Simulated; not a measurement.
# Bi2YIO4, a composed functional: a self-consistent calculation at fixed positions

Program: an electronic-structure code (development build), plane waves with its own PAW datasets. The cell is strained, with displaced atoms. It was generated, and needn't be a real material.

## Input

Lengths are in Å, energies in eV and positions fractional. Keys for the starting density, mixing and convergence are left out.

```yaml
crystal:
  lattice:
    - [3.906531, -0.009835, -0.011343]
    - [-0.009835, 3.84466, 0.014762]
    - [-0.027798, 0.036176, 9.40439]
  atoms:
    - { symbol: Bi, position: [0.575871, 0.445162, 0.747053] }
    - { symbol: Bi, position: [0.461588, 0.561952, 0.240533] }
    - { symbol: "Y", position: [0.979736, 0.015989, 0.989104] }
    - { symbol: I, position: [0.996101, 0.048316, 0.482573] }
    - { symbol: O, position: [0.451837, 0.994058, 0.864958] }
    - { symbol: O, position: [0.00053, 0.49422, 0.848577] }
    - { symbol: O, position: [0.421, 0.047415, 0.142968] }
    - { symbol: O, position: [0.974698, 0.508797, 0.139999] }
kpoints:
  mp_grid: { grid: [5, 5, 2], shift: [0.5, 0.5, 0.0] }
magnetization:
  spin_polarized: false
scf:
  occupations: { method: fermi_dirac }
  lower_state_search: "off"
hamiltonian:
  pseudopotentials: { kind: paw }
  xc: { exchange: { b88: 0.88, pbe: 0.12 }, correlation: pbe }
basis:
  ecutwfc: 420
```

## Result

- Free energy: -38541.9261 eV per cell, -4817.7408 eV per atom (its zero depends on the PAW datasets)
- Energy extrapolated to zero smearing: -38541.9261 eV per cell
- Valence electrons: 82
- k-points at the start of the run: 26
- Spin: not polarised

Electrons near each atom are the smooth valence density's integral over a sphere (radii in Å: Bi 1.40, Y 1.40, I 1.40, O 0.95). The spheres may overlap, only waves up to 11 Å⁻¹ are summed, and the values aren't ionic charges.

| Atom | Electrons |
|---|---|
| Bi 1 | 13.04 |
| Bi 2 | 12.93 |
| Y 3 | 9.07 |
| I 4 | 15.13 |
| O 5 | 5.75 |
| O 6 | 5.82 |
| O 7 | 5.77 |
| O 8 | 5.74 |

Long-wave Fourier components of the smooth valence density, as the integral over the cell of the density times exp(-iG·r), in electrons:

| h k l | d, Å | Re | Im |
|---|---|---|---|
| 0 0 1 | 9.404 | 9.20 | -1.02 |
| 0 0 2 | 4.702 | -5.82 | 2.13 |
| 1 0 0 | 3.906 | 1.53 | 0.09 |
| 0 1 0 | 3.845 | -0.07 | -5.13 |
| 1 0 -1 | 3.615 | 1.12 | -1.68 |
| 1 0 1 | 3.600 | -11.9 | -1.63 |
| 0 1 1 | 3.568 | 0.53 | 1.19 |
| 0 1 -1 | 3.549 | -10.0 | 3.48 |
| 0 0 3 | 3.135 | -22.0 | -2.66 |
| 1 0 -2 | 3.013 | 29.2 | -3.80 |
| 1 0 2 | 2.996 | 28.5 | 3.30 |
| 0 1 2 | 2.987 | 29.9 | 0.82 |
| 0 1 -2 | 2.965 | 29.9 | -7.81 |
| 1 -1 0 | 2.747 | 8.50 | -1.87 |

This state isn't known to be the ground state.
